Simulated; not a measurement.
# Ba2O6MnW, PBE: a self-consistent calculation at fixed positions

Program: an electronic-structure code (development build), plane waves with its own PAW datasets. The cell is a slab in vacuum. It was generated, and needn't be a real material.

## Input

Lengths are in Å, energies in eV and positions fractional. Keys for the starting density, mixing and convergence are left out.

```yaml
crystal:
  lattice:
    - [6.114765, 0.0, 0.0]
    - [2.905729, -5.018389, 0.0]
    - [0.0, 0.0, 12.876909]
  atoms:
    - { symbol: Ba, position: [0.969603, 0.946983, 0.321128] }
    - { symbol: Ba, position: [0.632497, 0.615151, 0.138726] }
    - { symbol: O, position: [0.474877, 0.936302, 0.323385] }
    - { symbol: O, position: [0.97817, 0.444575, 0.318475] }
    - { symbol: O, position: [0.128005, 0.628206, 0.139198] }
    - { symbol: O, position: [0.634811, 0.118427, 0.136609] }
    - { symbol: O, position: [0.134895, 0.121701, 0.140297] }
    - { symbol: O, position: [0.473329, 0.441531, 0.31991] }
    - { symbol: Mn, position: [0.956984, 0.963807, 0.049512] }
    - { symbol: W, position: [0.317343, 0.280438, 0.227643] }
kpoints:
  mp_grid: { grid: [4, 4, 1], shift: [0.0, 0.0, 0.0] }
magnetization:
  spin_polarized: false
scf:
  occupations: { method: methfessel_paxton, width: 0.2559 }
  lower_state_search: "off"
hamiltonian:
  pseudopotentials: { kind: paw }
  xc: pbe
basis:
  ecutwfc: 420
```

## Result

- Free energy: -29587.9262 eV per cell, -2958.7926 eV per atom (its zero depends on the PAW datasets)
- Energy extrapolated to zero smearing: -29587.9240 eV per cell
- Valence electrons: 85
- k-points at the start of the run: 10
- Spin: not polarised

Electrons near each atom are the smooth valence density's integral over a sphere (radii in Å: Ba 1.40, O 0.95, Mn 1.40, W 1.40). The spheres may overlap, only waves up to 11 Å⁻¹ are summed, and the values aren't ionic charges.

| Atom | Electrons |
|---|---|
| Ba 1 | 7.32 |
| Ba 2 | 7.34 |
| O 3 | 5.48 |
| O 4 | 5.50 |
| O 5 | 5.60 |
| O 6 | 5.62 |
| O 7 | 5.59 |
| O 8 | 5.53 |
| Mn 9 | 14.23 |
| W 10 | 12.38 |

Long-wave Fourier components of the smooth valence density, as the integral over the cell of the density times exp(-iG·r), in electrons:

| h k l | d, Å | Re | Im |
|---|---|---|---|
| 0 0 1 | 12.877 | 21.4 | -63.1 |
| 0 0 2 | 6.439 | -20.3 | -16.2 |
| 1 0 0 | 5.292 | 8.44 | -5.37 |
| 1 1 0 | 5.152 | 3.42 | 11.8 |
| 0 1 0 | 5.018 | 10.6 | -6.50 |
| 1 0 1 | 4.894 | 2.98 | 2.27 |
| 1 0 -1 | 4.894 | 18.3 | 2.26 |
| 1 1 1 | 4.783 | 16.8 | 10.5 |
| 1 1 -1 | 4.783 | 2.00 | 1.90 |
| 0 1 1 | 4.676 | 2.54 | -0.52 |
| 0 1 -1 | 4.676 | 19.2 | 3.21 |
| 0 0 3 | 4.292 | 5.65 | -6.99 |
| 1 0 2 | 4.088 | 12.2 | 4.91 |
| 1 0 -2 | 4.088 | 12.8 | 16.5 |

This state isn't known to be the ground state. Spin polarisation was switched off, and a magnetic state may lie much lower.
